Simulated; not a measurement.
# C2KF6Ti, r2SCAN: a self-consistent calculation at fixed positions

Program: an electronic-structure code (development build), plane waves with its own PAW datasets. The cell is a known structure type with other elements put in, at an estimated volume. It was generated, and needn't be a real material.

## Input

Lengths are in Å, energies in eV and positions fractional. Keys for the starting density, mixing and convergence are left out.

```yaml
crystal:
  lattice:
    - [0.0, 3.80034425, 3.80034425]
    - [3.80034425, 0.0, 3.80034425]
    - [3.80034425, 3.80034425, 0.0]
  atoms:
    - { symbol: C, position: [0.25, 0.25, 0.25] }
    - { symbol: C, position: [0.75, 0.75, 0.75] }
    - { symbol: K, position: [0.5, 0.5, 0.5] }
    - { symbol: F, position: [0.78, 0.22, 0.22] }
    - { symbol: F, position: [0.22, 0.78, 0.22] }
    - { symbol: F, position: [0.22, 0.78, 0.78] }
    - { symbol: F, position: [0.78, 0.22, 0.78] }
    - { symbol: F, position: [0.22, 0.22, 0.78] }
    - { symbol: F, position: [0.78, 0.78, 0.22] }
    - { symbol: Ti, position: [0.0, 0.0, 0.0] }
kpoints:
  mp_grid: { grid: [4, 4, 4], shift: [0.0, 0.0, 0.0] }
magnetization:
  spin_polarized: false
scf:
  occupations: { method: methfessel_paxton, width: 0.0459 }
  lower_state_search: "off"
hamiltonian:
  pseudopotentials: { kind: paw }
  xc: r2scan
basis:
  ecutwfc: 500
```

## Result

- Free energy: -9393.6782 eV per cell, -939.3678 eV per atom (its zero depends on the PAW datasets)
- Energy extrapolated to zero smearing: -9393.6773 eV per cell
- Valence electrons: 71
- k-points at the start of the run: 8
- Spin: not polarised

Electrons near each atom are the smooth valence density's integral over a sphere (radii in Å: C 1.06, K 1.40, F 0.96, Ti 1.40). The spheres may overlap, only waves up to 11 Å⁻¹ are summed, and the values aren't ionic charges.

| Atom | Electrons |
|---|---|
| C 1 | 2.78 |
| C 2 | 2.78 |
| K 3 | 8.55 |
| F 4 | 6.89 |
| F 5 | 6.89 |
| F 6 | 6.89 |
| F 7 | 6.89 |
| F 8 | 6.89 |
| F 9 | 6.89 |
| Ti 10 | 16.46 |

Long-wave Fourier components of the smooth valence density, as its integral over the cell times exp(-iG·r), in electrons:

| h k l | d, Å | Re | Im |
|---|---|---|---|
| 0 0 1 | 4.388 | 9.35 | 0.00 |
| 0 1 0 | 4.388 | 9.35 | 0.00 |
| 1 0 0 | 4.388 | 9.35 | 0.00 |
| 1 1 1 | 4.388 | 9.35 | 0.00 |
| 0 1 1 | 3.800 | 22.4 | 0.00 |
| 1 0 1 | 3.800 | 22.4 | 0.00 |
| 1 1 0 | 3.800 | 22.4 | 0.00 |
| 1 2 1 | 2.687 | 5.76 | 0.00 |
| 2 1 1 | 2.687 | 5.76 | 0.00 |
| 0 1 -1 | 2.687 | 5.76 | 0.00 |
| 1 0 -1 | 2.687 | 5.76 | 0.00 |
| 1 1 2 | 2.687 | 5.76 | 0.00 |
| 1 -1 0 | 2.687 | 5.76 | 0.00 |
| 1 1 -1 | 2.292 | 0.41 | 0.00 |

This state isn't known to be the ground state.
